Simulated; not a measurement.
# Bi2O2Br2, PBE: a self-consistent calculation at fixed positions

Program: an electronic-structure code (development build), plane waves with its own PAW datasets. The cell is strained, with displaced atoms. It was generated, and needn't be a real material.

## Input

Lengths are in Å, energies in eV and positions fractional. Keys for the starting density, mixing and convergence are left out.

```yaml
crystal:
  lattice:
    - [3.90633, 0.001494, -0.002466]
    - [0.001494, 3.901916, -0.00296]
    - [-0.005102, -0.006124, 8.072372]
  atoms:
    - { symbol: Bi, position: [0.031485, 0.478591, 0.152633], spin: 0.1667 }
    - { symbol: Bi, position: [0.502411, 0.995738, 0.849141], spin: 0.1667 }
    - { symbol: O, position: [0.03038, 0.017125, 0.006719], spin: 0.1667 }
    - { symbol: O, position: [0.488723, 0.493572, 0.994487], spin: 0.1667 }
    - { symbol: Br, position: [0.983849, 0.501011, 0.665531], spin: 0.1667 }
    - { symbol: Br, position: [0.497188, 0.996251, 0.349696], spin: 0.1667 }
kpoints:
  mp_grid: { grid: [5, 5, 3], shift: [0.0, 0.5, 0.5] }
magnetization:
  spin_polarized: true
scf:
  occupations: { method: fermi_dirac, width: 0.0575 }
hamiltonian:
  pseudopotentials: { kind: paw }
  xc: pbe
basis:
  ecutwfc: 420
total_charge: 1.0
```

## Result

- Free energy: -31503.2882 eV per cell, -5250.5480 eV per atom (its zero depends on the PAW datasets)
- Energy extrapolated to zero smearing: -31503.2577 eV per cell
- Valence electrons: 55
- k-points at the start of the run: 38
- Spin: collinear, with every site's spin moment under 0.01 μB

Electrons near each atom are the smooth valence density's integral over a sphere (radii in Å: Bi 1.40, O 0.95, Br 1.40). The spheres may overlap, only waves up to 11 Å⁻¹ are summed, and the values aren't ionic charges.

| Atom | Electrons |
|---|---|
| Bi 1 | 12.59 |
| Bi 2 | 12.56 |
| O 3 | 5.65 |
| O 4 | 5.64 |
| Br 5 | 5.92 |
| Br 6 | 5.89 |

Long-wave Fourier components of the smooth valence density, as its integral over the cell times exp(-iG·r), in electrons:

| h k l | d, Å | Re | Im |
|---|---|---|---|
| 0 0 1 | 8.072 | 20.2 | 0.19 |
| 0 0 2 | 4.036 | 0.17 | 0.34 |
| 1 0 0 | 3.906 | -0.28 | -2.74 |
| 0 1 0 | 3.902 | 0.05 | -1.66 |
| 1 0 -1 | 3.518 | 2.01 | 6.54 |
| 0 1 -1 | 3.515 | 0.95 | -9.52 |
| 1 0 1 | 3.514 | -1.92 | -11.2 |
| 0 1 1 | 3.511 | -1.32 | 6.86 |
| 1 0 -2 | 2.809 | 0.62 | 17.9 |
| 0 1 -2 | 2.808 | 1.68 | -17.9 |
| 1 0 2 | 2.805 | -1.82 | -19.5 |
| 0 1 2 | 2.803 | -0.60 | 17.0 |
| 1 1 0 | 2.762 | -10.7 | -0.73 |
| 1 -1 0 | 2.760 | -10.2 | 2.14 |

This state isn't known to be the ground state.
